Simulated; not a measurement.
# LaB6, PBEsol: a self-consistent calculation at fixed positions

Program: an electronic-structure code (development build), plane waves with its own PAW datasets. The cell is a slab in vacuum. It was generated, and needn't be a real material.

## Input

Lengths are in Å, energies in eV and positions fractional. Keys for the starting density, mixing and convergence are left out.

```yaml
crystal:
  lattice:
    - [4.171006, 0.0, 0.0]
    - [-0.014026, -4.080401, 0.0]
    - [0.0, 0.0, 19.90437476]
  atoms:
    - { symbol: La, position: [0.504922, 0.493677, 0.46907841] }
    - { symbol: B, position: [0.996757, 0.006581, 0.4270418] }
    - { symbol: B, position: [0.999432, 0.296956, 0.57191646] }
    - { symbol: B, position: [0.004699, 0.003809, 0.51203142] }
    - { symbol: B, position: [0.993943, 0.713192, 0.5727383] }
    - { symbol: B, position: [0.288996, 0.008969, 0.5729582] }
    - { symbol: B, position: [0.705762, 0.006577, 0.57219641] }
kpoints:
  mp_grid: { grid: [4, 5, 1], shift: [0.0, 0.5, 0.0] }
magnetization:
  spin_polarized: false
scf:
  occupations: { method: fermi_dirac, width: 0.0809 }
  lower_state_search: "off"
hamiltonian:
  pseudopotentials: { kind: paw }
  xc: pbesol
efield:
  axis: 3
  dipole_correction: true
  amplitude: 0.284
basis:
  ecutwfc: 420
```

## Result

- Free energy: -7073.0673 eV per cell, -1010.4382 eV per atom (its zero depends on the PAW datasets)
- Energy extrapolated to zero smearing: -7073.0156 eV per cell
- Valence electrons: 29
- k-points at the start of the run: 11
- Spin: not polarised

Electrons near each atom are the smooth valence density's integral over a sphere (radii in Å: La 1.40, B 1.15). The spheres may overlap, only waves up to 11 Å⁻¹ are summed, and the values aren't ionic charges.

| Atom | Electrons |
|---|---|
| La 1 | 8.14 |
| B 2 | 2.50 |
| B 3 | 3.40 |
| B 4 | 3.71 |
| B 5 | 3.35 |
| B 6 | 3.32 |
| B 7 | 3.31 |

Long-wave Fourier components of the smooth valence density, as its integral over the cell times exp(-iG·r), in electrons:

| h k l | d, Å | Re | Im |
|---|---|---|---|
| 0 0 1 | 19.904 | -26.6 | 2.01 |
| 0 0 2 | 9.952 | 20.4 | -3.30 |
| 0 0 3 | 6.635 | -12.2 | 3.40 |
| 0 0 4 | 4.976 | 4.61 | -2.31 |
| 1 0 0 | 4.171 | 0.96 | 0.25 |
| 1 0 1 | 4.082 | -0.50 | 1.36 |
| 1 0 -1 | 4.082 | -0.59 | -1.83 |
| 0 1 0 | 4.080 | 0.94 | -0.55 |
| 0 1 1 | 3.997 | -0.55 | 2.07 |
| 0 1 -1 | 3.997 | -0.51 | -1.05 |
| 0 0 5 | 3.981 | 0.92 | 0.44 |
| 1 0 2 | 3.847 | -0.58 | -2.78 |
| 1 0 -2 | 3.847 | -0.42 | 3.15 |
| 0 1 2 | 3.775 | -0.46 | -3.30 |

This state isn't known to be the ground state.
